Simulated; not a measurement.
# Cs2InAgCl6, LDA: a self-consistent calculation at fixed positions

Program: an electronic-structure code (development build), plane waves with its own PAW datasets. The cell is disordered. It was generated, and needn't be a real material.

## Input

Lengths are in Å, energies in eV and positions fractional. Keys for the starting density, mixing and convergence are left out.

```yaml
crystal:
  lattice:
    - [6.035963, 0.2981, -0.450322]
    - [-1.24557, 6.87587, -0.891644]
    - [1.035961, 0.101099, 6.816031]
  atoms:
    - { symbol: Cs, position: [0.763628, 0.250017, 0.421257] }
    - { symbol: Cs, position: [0.265476, 0.516115, 0.789264] }
    - { symbol: In, position: [0.092391, 0.893958, 0.540319] }
    - { symbol: Ag, position: [0.900795, 0.670315, 0.19387] }
    - { symbol: Cl, position: [0.511139, 0.805007, 0.328977] }
    - { symbol: Cl, position: [0.491558, 0.94342, 0.693723] }
    - { symbol: Cl, position: [0.366506, 0.466034, 0.250742] }
    - { symbol: Cl, position: [0.782422, 0.735834, 0.843109] }
    - { symbol: Cl, position: [0.422361, 0.06747, 0.038899] }
    - { symbol: Cl, position: [0.002981, 0.093896, 0.894835] }
kpoints:
  mp_grid: { grid: [3, 3, 3], shift: [0.5, 0.0, 0.5] }
magnetization:
  spin_polarized: false
scf:
  occupations: { method: fermi_dirac }
  lower_state_search: "off"
hamiltonian:
  pseudopotentials: { kind: paw }
  xc: lda
basis:
  ecutwfc: 420
```

## Result

- Free energy: -30195.1254 eV per cell, -3019.5125 eV per atom (its zero depends on the PAW datasets)
- Energy extrapolated to zero smearing: -30195.0724 eV per cell
- Valence electrons: 92
- k-points at the start of the run: 14
- Spin: not polarised

Electrons near each atom are the smooth valence density's integral over a sphere (radii in Å: Cs 1.40, In 1.40, Ag 1.40, Cl 1.28). The spheres may overlap, only waves up to 11 Å⁻¹ are summed, and the values aren't ionic charges.

| Atom | Electrons |
|---|---|
| Cs 1 | 6.67 |
| Cs 2 | 6.68 |
| In 3 | 11.32 |
| Ag 4 | 17.83 |
| Cl 5 | 6.15 |
| Cl 6 | 6.12 |
| Cl 7 | 6.12 |
| Cl 8 | 6.16 |
| Cl 9 | 6.04 |
| Cl 10 | 6.16 |

Long-wave Fourier components of the smooth valence density, as its integral over the cell times exp(-iG·r), in electrons:

| h k l | d, Å | Re | Im |
|---|---|---|---|
| 0 1 0 | 6.936 | 5.69 | 22.8 |
| 0 0 1 | 6.817 | -0.06 | -8.34 |
| 1 0 0 | 6.006 | 9.04 | 2.51 |
| 0 1 -1 | 5.211 | -13.1 | -14.4 |
| 1 -1 0 | 4.808 | 3.94 | -12.3 |
| 1 0 1 | 4.651 | 9.92 | 0.62 |
| 0 1 1 | 4.574 | 0.72 | 12.1 |
| 1 0 -1 | 4.375 | -8.73 | 4.93 |
| 1 1 0 | 4.312 | -8.18 | 7.23 |
| 1 -1 1 | 4.215 | -4.92 | 0.52 |
| 1 1 -1 | 3.706 | -22.7 | -5.18 |
| 1 -1 -1 | 3.694 | 17.7 | -1.94 |
| 1 1 1 | 3.586 | -12.9 | 11.4 |
| 0 2 0 | 3.468 | -1.65 | -4.93 |

This state isn't known to be the ground state.
